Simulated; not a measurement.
# Y3Ag3Mg3, a composed functional: a self-consistent calculation at fixed positions

Program: an electronic-structure code (development build), plane waves with its own PAW datasets. The cell is strained, with displaced atoms. It was generated, and needn't be a real material.

## Input

Lengths are in Å, energies in eV and positions fractional. Keys for the starting density, mixing and convergence are left out.

```yaml
crystal:
  lattice:
    - [3.891891, 6.760215, -0.100873]
    - [-3.86713, 6.74592, 0.059282]
    - [-0.086506, -0.01297, 4.214983]
  atoms:
    - { symbol: "Y", position: [0.617667, 0.426062, 0.514313] }
    - { symbol: "Y", position: [0.397268, 0.986584, 0.493858] }
    - { symbol: "Y", position: [0.005453, 0.59038, 0.489648] }
    - { symbol: Ag, position: [0.300418, 0.336227, 0.979166] }
    - { symbol: Ag, position: [0.650599, 0.663134, 0.960442] }
    - { symbol: Ag, position: [0.00761, 0.006007, 0.395845] }
    - { symbol: Mg, position: [0.259819, 0.744586, 0.954363] }
    - { symbol: Mg, position: [0.758195, 0.967801, 0.017962] }
    - { symbol: Mg, position: [0.034897, 0.245889, 0.966743] }
kpoints:
  mp_grid: { grid: [2, 2, 3], shift: [0, 0, 0] }
magnetization:
  spin_polarized: false
scf:
  occupations: { method: cold, width: 0.0114 }
hamiltonian:
  pseudopotentials: { kind: paw }
  xc: { preset: r2scan0, exx: 0.11 }
basis:
  ecutwfc: 500
```

## Result

The hybrid ran on the mesh above. Its free energy and density were then corrected to a 3×3×4 mesh, by adding the change that an r2SCAN run showed between the two meshes.

- Free energy: -40169.9159 eV per cell, -4463.3240 eV per atom (its zero depends on the PAW datasets)
- Valence electrons: 120
- k-points at the start of the run: 8
- Spin: not polarised

Electrons near each atom are the smooth valence density's integral over a sphere (radii in Å: Y 1.40, Ag 1.40, Mg 1.40). The spheres may overlap, only waves up to 11 Å⁻¹ are summed, and the values aren't ionic charges.

| Atom | Electrons |
|---|---|
| Y 1 | 8.71 |
| Y 2 | 8.73 |
| Y 3 | 8.71 |
| Ag 4 | 18.18 |
| Ag 5 | 18.25 |
| Ag 6 | 18.19 |
| Mg 7 | 8.96 |
| Mg 8 | 8.90 |
| Mg 9 | 9.07 |

Long-wave Fourier components of the smooth valence density, as its integral over the cell times exp(-iG·r), in electrons:

| h k l | d, Å | Re | Im |
|---|---|---|---|
| 1 1 0 | 6.753 | -0.42 | -8.00 |
| 1 0 0 | 6.735 | 5.71 | -4.92 |
| 0 1 0 | 6.715 | 1.48 | 2.76 |
| 0 0 1 | 4.212 | 20.4 | -0.58 |
| 2 1 0 | 3.899 | 23.4 | 7.29 |
| 1 2 0 | 3.888 | 24.8 | 7.32 |
| 1 -1 0 | 3.877 | 31.0 | 7.32 |
| 1 0 -1 | 3.635 | -14.5 | 7.26 |
| 0 1 1 | 3.622 | -15.4 | -12.3 |
| 1 1 -1 | 3.584 | -21.0 | 9.36 |
| 1 1 1 | 3.564 | -13.4 | -6.99 |
| 0 1 -1 | 3.517 | -11.9 | 13.0 |
| 1 0 1 | 3.511 | -11.5 | -13.7 |
| 2 2 0 | 3.377 | 3.03 | -8.57 |

This state isn't known to be the ground state.
